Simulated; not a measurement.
# B10Ag2O2, PBE: a self-consistent calculation at fixed positions

Program: an electronic-structure code (development build), plane waves with its own PAW datasets. The cell is a known structure type with other elements put in, then strained and with its atoms displaced. It was generated, and needn't be a real material.

## Input

Lengths are in Å, energies in eV and positions fractional. Keys for the starting density, mixing and convergence are left out.

```yaml
crystal:
  lattice:
    - [6.221314, 0.031014, -0.079046]
    - [0.031014, 6.090755, 0.013747]
    - [-0.047332, 0.008231, 3.634818]
  atoms:
    - { symbol: B, position: [0.315794, 0.59346, 0.196045] }
    - { symbol: B, position: [0.91117, 0.311242, 0.203425] }
    - { symbol: B, position: [0.197573, 0.913861, 0.208444] }
    - { symbol: B, position: [0.588604, 0.184905, 0.197727] }
    - { symbol: B, position: [0.687201, 0.409637, 0.797348] }
    - { symbol: B, position: [0.090733, 0.68809, 0.807147] }
    - { symbol: B, position: [0.81474, 0.090734, 0.795831] }
    - { symbol: B, position: [0.410785, 0.806936, 0.804281] }
    - { symbol: B, position: [0.251717, 0.249122, 0.689626] }
    - { symbol: B, position: [0.748416, 0.749531, 0.305231] }
    - { symbol: Ag, position: [0.24884, 0.248179, 0.194325] }
    - { symbol: Ag, position: [0.745861, 0.74967, 0.807929] }
    - { symbol: O, position: [0.249399, 0.751163, 0.993687] }
    - { symbol: O, position: [0.751304, 0.250187, 0.99689] }
kpoints:
  mp_grid: { grid: [3, 3, 5], shift: [0.0, 0.5, 0.5] }
magnetization:
  spin_polarized: false
scf:
  occupations: { method: fermi_dirac }
  lower_state_search: "off"
hamiltonian:
  pseudopotentials: { kind: paw }
  xc: pbe
basis:
  ecutwfc: 420
```

## Result

- Free energy: -17832.4981 eV per cell, -1273.7499 eV per atom (its zero depends on the PAW datasets)
- Energy extrapolated to zero smearing: -17832.3964 eV per cell
- Valence electrons: 80
- k-points at the start of the run: 23
- Spin: not polarised

Electrons near each atom are the smooth valence density's integral over a sphere (radii in Å: B 1.15, Ag 1.40, O 0.95). The spheres may overlap, only waves up to 11 Å⁻¹ are summed, and the values aren't ionic charges.

| Atom | Electrons |
|---|---|
| B 1 | 4.05 |
| B 2 | 3.89 |
| B 3 | 3.86 |
| B 4 | 3.69 |
| B 5 | 4.05 |
| B 6 | 4.08 |
| B 7 | 3.93 |
| B 8 | 3.97 |
| B 9 | 3.24 |
| B 10 | 3.24 |
| Ag 11 | 19.36 |
| Ag 12 | 19.35 |
| O 13 | 6.80 |
| O 14 | 6.75 |

Long-wave Fourier components of the smooth valence density, as its integral over the cell times exp(-iG·r), in electrons:

| h k l | d, Å | Re | Im |
|---|---|---|---|
| 1 0 0 | 6.220 | -0.48 | -0.09 |
| 0 1 0 | 6.090 | 0.23 | 0.04 |
| 1 1 0 | 4.374 | -17.0 | -1.02 |
| 1 -1 0 | 4.330 | 16.9 | 0.40 |
| 0 0 1 | 3.634 | 21.5 | 0.15 |
| 1 0 -1 | 3.173 | 23.8 | 0.44 |
| 0 1 1 | 3.127 | -23.7 | 0.07 |
| 0 1 -1 | 3.114 | 23.6 | 0.60 |
| 2 0 0 | 3.110 | -38.1 | -0.62 |
| 1 0 1 | 3.103 | -23.6 | -0.20 |
| 0 2 0 | 3.045 | -37.6 | -0.46 |
| 1 1 -1 | 2.816 | 1.73 | -0.62 |
| 1 -1 -1 | 2.813 | -1.47 | 0.37 |
| 2 1 0 | 2.781 | 0.24 | 0.01 |

This state isn't known to be the ground state.
